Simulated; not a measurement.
# Li4Ca2, HSE06: a self-consistent calculation at fixed positions

Program: an electronic-structure code (development build), plane waves with its own PAW datasets. The cell is strained, with displaced atoms. It was generated, and needn't be a real material.

## Input

Lengths are in Å, energies in eV and positions fractional. Keys for the starting density, mixing and convergence are left out.

```yaml
crystal:
  lattice:
    - [-0.005502, 4.558832, 4.560179]
    - [4.334377, 0.036838, 4.51784]
    - [4.318998, 4.501113, 0.052217]
  atoms:
    - { symbol: Li, position: [0.619408, 0.620248, 0.620031] }
    - { symbol: Li, position: [0.123779, 0.622342, 0.649584] }
    - { symbol: Li, position: [0.605864, 0.619675, 0.169628] }
    - { symbol: Li, position: [0.647592, 0.105054, 0.6541] }
    - { symbol: Ca, position: [0.014048, 0.995566, 0.97603] }
    - { symbol: Ca, position: [0.272869, 0.214717, 0.247816] }
kpoints:
  mp_grid: { grid: [2, 2, 2], shift: [0, 0, 0] }
magnetization:
  spin_polarized: false
scf:
  occupations: { method: fermi_dirac }
hamiltonian:
  pseudopotentials: { kind: paw }
  xc: hse06
basis:
  ecutwfc: 420
```

## Result

The hybrid ran on the mesh above. Its free energy and density were then corrected to a 4×4×4 mesh, by adding the change that a PBE run showed between the two meshes.

- Free energy: -4454.1173 eV per cell, -742.3529 eV per atom (its zero depends on the PAW datasets)
- Valence electrons: 32
- k-points at the start of the run: 8
- Spin: not polarised

Electrons near each atom are the smooth valence density's integral over a sphere (radii in Å: Li 1.40, Ca 1.40). The spheres may overlap, only waves up to 11 Å⁻¹ are summed, and the values aren't ionic charges.

| Atom | Electrons |
|---|---|
| Li 1 | 2.46 |
| Li 2 | 2.47 |
| Li 3 | 2.46 |
| Li 4 | 2.47 |
| Ca 5 | 8.27 |
| Ca 6 | 8.27 |

Long-wave Fourier components of the smooth valence density, as its integral over the cell times exp(-iG·r), in electrons:

| h k l | d, Å | Re | Im |
|---|---|---|---|
| 1 0 0 | 5.176 | 3.18 | -4.95 |
| 1 1 1 | 5.167 | 2.64 | 6.00 |
| 0 1 0 | 5.114 | 6.05 | -3.77 |
| 0 0 1 | 5.090 | 4.31 | -3.02 |
| 1 1 0 | 4.512 | 0.49 | -0.97 |
| 1 0 1 | 4.511 | 0.17 | 1.47 |
| 0 1 1 | 4.329 | 0.59 | -0.43 |
| 2 1 1 | 3.224 | 11.5 | -0.93 |
| 0 1 -1 | 3.157 | 11.4 | -0.30 |
| 1 -1 0 | 3.131 | 11.0 | -2.02 |
| 1 2 1 | 3.128 | 11.1 | 1.94 |
| 1 0 -1 | 3.120 | 11.3 | -3.10 |
| 1 1 2 | 3.116 | 11.1 | 1.23 |
| 2 0 1 | 2.728 | 9.29 | 6.51 |

This state isn't known to be the ground state.
